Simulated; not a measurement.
# NbF6Li2S, HSE06: a self-consistent calculation at fixed positions

Program: an electronic-structure code (development build), plane waves with its own PAW datasets. The cell is a crystal's, with a point defect. It was generated, and needn't be a real material.

## Input

Lengths are in Å, energies in eV and positions fractional. Keys for the starting density, mixing and convergence are left out.

```yaml
crystal:
  lattice:
    - [2.666267, 4.588215, 0.088146]
    - [-2.603957, 4.552241, 0.041138]
    - [0.043729, 0.069436, 4.7805]
  atoms:
    - { symbol: Nb, position: [0.99273, 0.000888, 0.985991] }
    - { symbol: F, position: [0.327331, 0.667269, 0.257806] }
    - { symbol: F, position: [0.994008, 0.325181, 0.257068] }
    - { symbol: F, position: [0.669811, 0.009141, 0.246786] }
    - { symbol: F, position: [0.991863, 0.675687, 0.752963] }
    - { symbol: F, position: [0.657835, 0.317837, 0.737086] }
    - { symbol: F, position: [0.329772, 0.992843, 0.746624] }
    - { symbol: Li, position: [0.315034, 0.336486, 0.511272] }
    - { symbol: Li, position: [0.648889, 0.684094, 0.514818] }
    - { symbol: S, position: [0.776853, 0.663779, 0.956936] }
kpoints:
  mp_grid: { grid: [2, 2, 2], shift: [0, 0, 0] }
magnetization:
  spin_polarized: false
scf:
  occupations: { method: gaussian, width: 0.0576 }
hamiltonian:
  pseudopotentials: { kind: paw }
  xc: hse06
total_charge: -1
basis:
  ecutwfc: 420
```

## Result

The hybrid ran on the mesh above. Its free energy and density were then corrected to a 4×4×4 mesh, by adding the change that a PBE run showed between the two meshes.

- Free energy: -10707.1544 eV per cell, -1070.7154 eV per atom (its zero depends on the PAW datasets)
- Valence electrons: 68
- k-points at the start of the run: 8
- Spin: not polarised

Electrons near each atom are the smooth valence density's integral over a sphere (radii in Å: Nb 1.40, F 0.96, Li 1.40, S 1.32). The spheres may overlap, only waves up to 11 Å⁻¹ are summed, and the values aren't ionic charges.

| Atom | Electrons |
|---|---|
| Nb 1 | 11.58 |
| F 2 | 6.76 |
| F 3 | 6.80 |
| F 4 | 6.84 |
| F 5 | 7.06 |
| F 6 | 6.79 |
| F 7 | 6.80 |
| Li 8 | 3.01 |
| Li 9 | 3.29 |
| S 10 | 6.80 |

Long-wave Fourier components of the smooth valence density, as its integral over the cell times exp(-iG·r), in electrons:

| h k l | d, Å | Re | Im |
|---|---|---|---|
| 0 0 1 | 4.779 | 8.25 | 2.19 |
| 1 0 0 | 4.591 | 7.86 | 4.68 |
| 1 1 0 | 4.569 | 4.45 | -0.41 |
| 0 1 0 | 4.539 | 6.36 | 3.13 |
| 1 0 1 | 3.361 | 9.29 | 3.49 |
| 1 1 1 | 3.350 | 5.96 | -0.87 |
| 0 1 -1 | 3.293 | 9.23 | 2.18 |
| 0 1 1 | 3.289 | 6.68 | 3.60 |
| 1 0 -1 | 3.262 | 10.9 | 3.66 |
| 1 1 -1 | 3.256 | 5.96 | 0.58 |
| 2 1 0 | 2.652 | -6.47 | -2.36 |
| 1 -1 0 | 2.635 | -4.62 | -0.54 |
| 1 2 0 | 2.622 | -3.33 | -1.71 |
| 0 0 2 | 2.389 | -18.6 | 1.22 |

This state isn't known to be the ground state.
